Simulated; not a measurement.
# CoC3N2S2, PBE: a self-consistent calculation at fixed positions

Program: an electronic-structure code (development build), plane waves with its own PAW datasets. The cell is a crystal's, with a point defect. It was generated, and needn't be a real material.

## Input

Lengths are in Å, energies in eV and positions fractional. Keys for the starting density, mixing and convergence are left out.

```yaml
crystal:
  lattice:
    - [-0.034033, 3.801344, 0.020877]
    - [5.378763, -1.949076, -0.011038]
    - [1.706255, -0.048639, -5.994931]
  atoms:
    - { symbol: Co, position: [0.008807, 0.009056, 0.006228] }
    - { symbol: C, position: [0.75031, 0.518831, 0.785625] }
    - { symbol: C, position: [0.232748, 0.478659, 0.217246] }
    - { symbol: "N", position: [0.842798, 0.724653, 0.83092] }
    - { symbol: "N", position: [0.126511, 0.291628, 0.174682] }
    - { symbol: S, position: [0.607733, 0.223403, 0.740128] }
    - { symbol: S, position: [0.385438, 0.758414, 0.263874] }
    - { symbol: C, position: [0.010958, 0.958754, 0.480855] }
kpoints:
  mp_grid: { grid: [5, 4, 3], shift: [0.0, 0.0, 0.0] }
magnetization:
  spin_polarized: false
scf:
  occupations: { method: fermi_dirac }
  lower_state_search: "off"
hamiltonian:
  pseudopotentials: { kind: paw }
  xc: pbe
basis:
  ecutwfc: 420
```

## Result

- Free energy: -8440.6810 eV per cell, -1055.0851 eV per atom (its zero depends on the PAW datasets)
- Energy extrapolated to zero smearing: -8440.5581 eV per cell
- Valence electrons: 51
- k-points at the start of the run: 31
- Spin: not polarised

Electrons near each atom are the smooth valence density's integral over a sphere (radii in Å: Co 1.39, C 1.06, N 1.02, S 1.32). The spheres may overlap, only waves up to 11 Å⁻¹ are summed, and the values aren't ionic charges.

| Atom | Electrons |
|---|---|
| Co 1 | 16.37 |
| C 2 | 4.63 |
| C 3 | 5.19 |
| N 4 | 5.20 |
| N 5 | 5.48 |
| S 6 | 5.53 |
| S 7 | 5.68 |
| C 8 | 2.97 |

Long-wave Fourier components of the smooth valence density, as its integral over the cell times exp(-iG·r), in electrons:

| h k l | d, Å | Re | Im |
|---|---|---|---|
| 0 0 1 | 5.995 | 17.1 | -1.09 |
| 0 1 0 | 5.156 | 11.0 | 0.05 |
| 0 1 1 | 4.577 | 9.85 | -1.61 |
| 1 -1 0 | 3.583 | 16.3 | 0.15 |
| 1 0 0 | 3.550 | 16.0 | -0.61 |
| 0 1 -1 | 3.468 | 9.74 | -1.25 |
| 1 -1 -1 | 3.229 | 0.00 | 0.93 |
| 1 0 1 | 3.173 | 0.11 | -1.81 |
| 0 0 2 | 2.997 | 1.99 | -0.17 |
| 0 1 2 | 2.968 | 12.2 | -0.30 |
| 1 0 -1 | 2.948 | 24.5 | 1.30 |
| 1 -1 1 | 2.942 | 24.7 | 0.79 |
| 0 2 1 | 2.646 | 12.7 | -2.69 |
| 0 2 0 | 2.578 | 7.44 | -0.25 |

This state isn't known to be the ground state.
